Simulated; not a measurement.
# Nb, PBE: a self-consistent calculation at fixed positions

Program: an electronic-structure code (development build), plane waves with its own PAW datasets. The cell is a known structure type with other elements put in, then strained and with its atoms displaced. It was generated, and needn't be a real material.

## Input

Lengths are in Å, energies in eV and positions fractional. Keys for the starting density, mixing and convergence are left out.

```yaml
crystal:
  lattice:
    - [-1.621574, 1.521653, 1.652171]
    - [1.596839, -1.564765, 1.670548]
    - [1.6867, 1.629891, -1.695282]
  atoms:
    - { symbol: Nb, position: [0.04491, 0.078801, 0.993584] }
kpoints:
  mp_grid: { grid: [8, 8, 8], shift: [0.0, 0.0, 0.0] }
magnetization:
  spin_polarized: false
scf:
  occupations: { method: fermi_dirac }
  lower_state_search: "off"
hamiltonian:
  pseudopotentials: { kind: paw }
  xc: pbe
basis:
  ecutwfc: 420
```

## Result

- Free energy: -4552.2824 eV per cell, -4552.2824 eV per atom (its zero depends on the PAW datasets)
- Energy extrapolated to zero smearing: -4552.2613 eV per cell
- Valence electrons: 13
- k-points at the start of the run: 260
- Spin: not polarised

Electrons near each atom are the smooth valence density's integral over a sphere (radii in Å: Nb 1.40). The spheres may overlap, only waves up to 11 Å⁻¹ are summed, and the values aren't ionic charges.

| Atom | Electrons |
|---|---|
| Nb 1 | 11.62 |

Long-wave Fourier components of the smooth valence density, as its integral over the cell times exp(-iG·r), in electrons:

| h k l | d, Å | Re | Im |
|---|---|---|---|
| 1 0 -1 | 2.351 | 4.65 | -1.55 |
| 0 0 1 | 2.319 | 4.80 | 0.19 |
| 0 1 0 | 2.318 | 4.21 | -2.27 |
| 0 1 -1 | 2.316 | 4.12 | -2.44 |
| 1 0 0 | 2.256 | 4.39 | -1.27 |
| 1 -1 0 | 2.228 | 4.37 | 0.95 |
| 1 1 -1 | 1.661 | 1.66 | -1.77 |
| 1 -1 -1 | 1.641 | 2.31 | 0.40 |
| 1 -1 1 | 1.574 | 2.02 | 0.52 |
| 1 1 -2 | 1.369 | 0.84 | -0.97 |
| 1 0 -2 | 1.364 | 1.19 | -0.45 |
| 0 1 1 | 1.339 | 1.06 | -0.52 |
| 0 1 -2 | 1.338 | 0.97 | -0.63 |
| 0 2 -1 | 1.337 | 0.61 | -1.01 |

This state isn't known to be the ground state.
